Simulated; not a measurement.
# Mg2Tl2, a composed functional: a self-consistent calculation at fixed positions

Program: an electronic-structure code (development build), plane waves with its own PAW datasets. The cell is strained, with displaced atoms. It was generated, and needn't be a real material.

## Input

Lengths are in Å, energies in eV and positions fractional. Keys for the starting density, mixing and convergence are left out.

```yaml
crystal:
  lattice:
    - [7.384059, -0.096262, 0.064661]
    - [-0.048131, 3.695109, -0.088178]
    - [0.032331, -0.088178, 3.673351]
  atoms:
    - { symbol: Mg, position: [0.99606, 0.991435, 0.014344] }
    - { symbol: Mg, position: [0.483705, 0.042407, 0.067854] }
    - { symbol: Tl, position: [0.246051, 0.418666, 0.519011] }
    - { symbol: Tl, position: [0.738369, 0.477513, 0.498568] }
kpoints:
  mp_grid: { grid: [2, 3, 3], shift: [0, 0, 0] }
magnetization:
  spin_polarized: false
scf:
  occupations: { method: fermi_dirac }
hamiltonian:
  pseudopotentials: { kind: paw }
  xc: { exchange: pbe, correlation: pbe, exx: { coeff: 0.282 } }
basis:
  ecutwfc: 420
```

## Result

The hybrid ran on the mesh above. Its free energy and density were then corrected to a 3×5×5 mesh, by adding the change that a PBE run showed between the two meshes.

- Free energy: -26737.9765 eV per cell, -6684.4941 eV per atom (its zero depends on the PAW datasets)
- Valence electrons: 46
- k-points at the start of the run: 10
- Spin: not polarised

Electrons near each atom are the smooth valence density's integral over a sphere (radii in Å: Mg 1.40, Tl 1.40). The spheres may overlap, only waves up to 11 Å⁻¹ are summed, and the values aren't ionic charges.

| Atom | Electrons |
|---|---|
| Mg 1 | 8.76 |
| Mg 2 | 8.83 |
| Tl 3 | 11.35 |
| Tl 4 | 11.32 |

Long-wave Fourier components of the smooth valence density, as its integral over the cell times exp(-iG·r), in electrons:

| h k l | d, Å | Re | Im |
|---|---|---|---|
| 1 0 0 | 7.381 | -0.52 | -0.75 |
| 0 1 0 | 3.691 | -0.62 | -6.96 |
| 2 0 0 | 3.691 | -1.58 | 0.30 |
| 0 0 1 | 3.670 | -2.07 | -2.95 |
| 1 -1 0 | 3.335 | 3.58 | -3.76 |
| 1 0 1 | 3.308 | 1.71 | 1.87 |
| 1 1 0 | 3.268 | -2.19 | 0.90 |
| 1 0 -1 | 3.264 | 0.35 | -2.93 |
| 0 1 -1 | 2.667 | 24.0 | 6.33 |
| 2 -1 0 | 2.644 | 23.8 | 0.40 |
| 2 0 1 | 2.624 | 24.7 | -1.23 |
| 2 0 -1 | 2.581 | 23.1 | 6.53 |
| 2 1 0 | 2.577 | 23.4 | 4.92 |
| 0 1 1 | 2.543 | 22.2 | -1.45 |

This state isn't known to be the ground state.
